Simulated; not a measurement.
# P2K4Be, a composed functional: a self-consistent calculation at fixed positions

Program: an electronic-structure code (development build), plane waves with its own PAW datasets. The cell matches entry 8104383 of the Crystallography Open Database, at 1.008 times its volume per atom.

## Input

Lengths are in Å, energies in eV and positions fractional. Keys for the starting density, mixing and convergence are left out.

```yaml
crystal:
  lattice:
    - [5.602336, 0.0, 0.0]
    - [-2.801168, 4.851766, 0.0]
    - [0.0, -3.234507, 8.398822]
  atoms:
    - { symbol: P, position: [0.07885, 0.1577, 0.23655] }
    - { symbol: P, position: [0.92115, 0.8423, 0.76345] }
    - { symbol: K, position: [0.37662, 0.75324, 0.12986] }
    - { symbol: K, position: [0.62338, 0.24676, 0.87014] }
    - { symbol: K, position: [0.20862, 0.41724, 0.62586] }
    - { symbol: K, position: [0.79138, 0.58276, 0.37414] }
    - { symbol: Be, position: [0.0, 0.0, 0.0] }
kpoints:
  mp_grid: { grid: [3, 3, 1], shift: [0, 0, 0] }
magnetization:
  spin_polarized: false
scf:
  occupations: { method: gaussian, width: 0.1355 }
hamiltonian:
  pseudopotentials: { kind: paw }
  xc:
    exchange: pbe
    correlation: pbe
    exx: { coeff: 0.323, omega: 0.156 }
basis:
  ecutwfc: 420
```

## Result

The hybrid ran on the mesh above. Its free energy and density were then corrected to a 4×4×2 mesh, by adding the change that a PBE run showed between the two meshes.

- Free energy: -7764.2859 eV per cell, -1109.1837 eV per atom (its zero depends on the PAW datasets)
- Valence electrons: 48
- k-points at the start of the run: 4
- Spin: not polarised

Electrons near each atom are the smooth valence density's integral over a sphere (radii in Å: P 1.39, K 1.40, Be 1.31). The spheres may overlap, only waves up to 11 Å⁻¹ are summed, and the values aren't ionic charges.

| Atom | Electrons |
|---|---|
| P 1 | 4.47 |
| P 2 | 4.47 |
| K 3 | 7.84 |
| K 4 | 7.84 |
| K 5 | 7.83 |
| K 6 | 7.83 |
| Be 7 | 2.17 |

Long-wave Fourier components of the smooth valence density, as its integral over the cell times exp(-iG·r), in electrons:

| h k l | d, Å | Re | Im |
|---|---|---|---|
| 0 0 1 | 8.399 | 2.22 | 0.00 |
| 0 1 -1 | 4.764 | 1.51 | 0.00 |
| 1 0 0 | 4.764 | 1.51 | 0.00 |
| 1 -1 0 | 4.764 | 1.51 | 0.00 |
| 1 0 -1 | 4.528 | -6.30 | 0.00 |
| 1 -1 1 | 4.528 | -6.30 | 0.00 |
| 0 1 0 | 4.528 | -6.30 | 0.00 |
| 0 0 2 | 4.199 | -6.53 | 0.00 |
| 0 1 -2 | 3.844 | -7.44 | 0.00 |
| 1 0 1 | 3.844 | -7.44 | 0.00 |
| 1 -1 -1 | 3.844 | -7.44 | 0.00 |
| 0 1 1 | 3.495 | 16.4 | 0.00 |
| 1 0 -2 | 3.495 | 16.4 | 0.00 |
| 1 -1 2 | 3.495 | 16.4 | 0.00 |

This state isn't known to be the ground state.
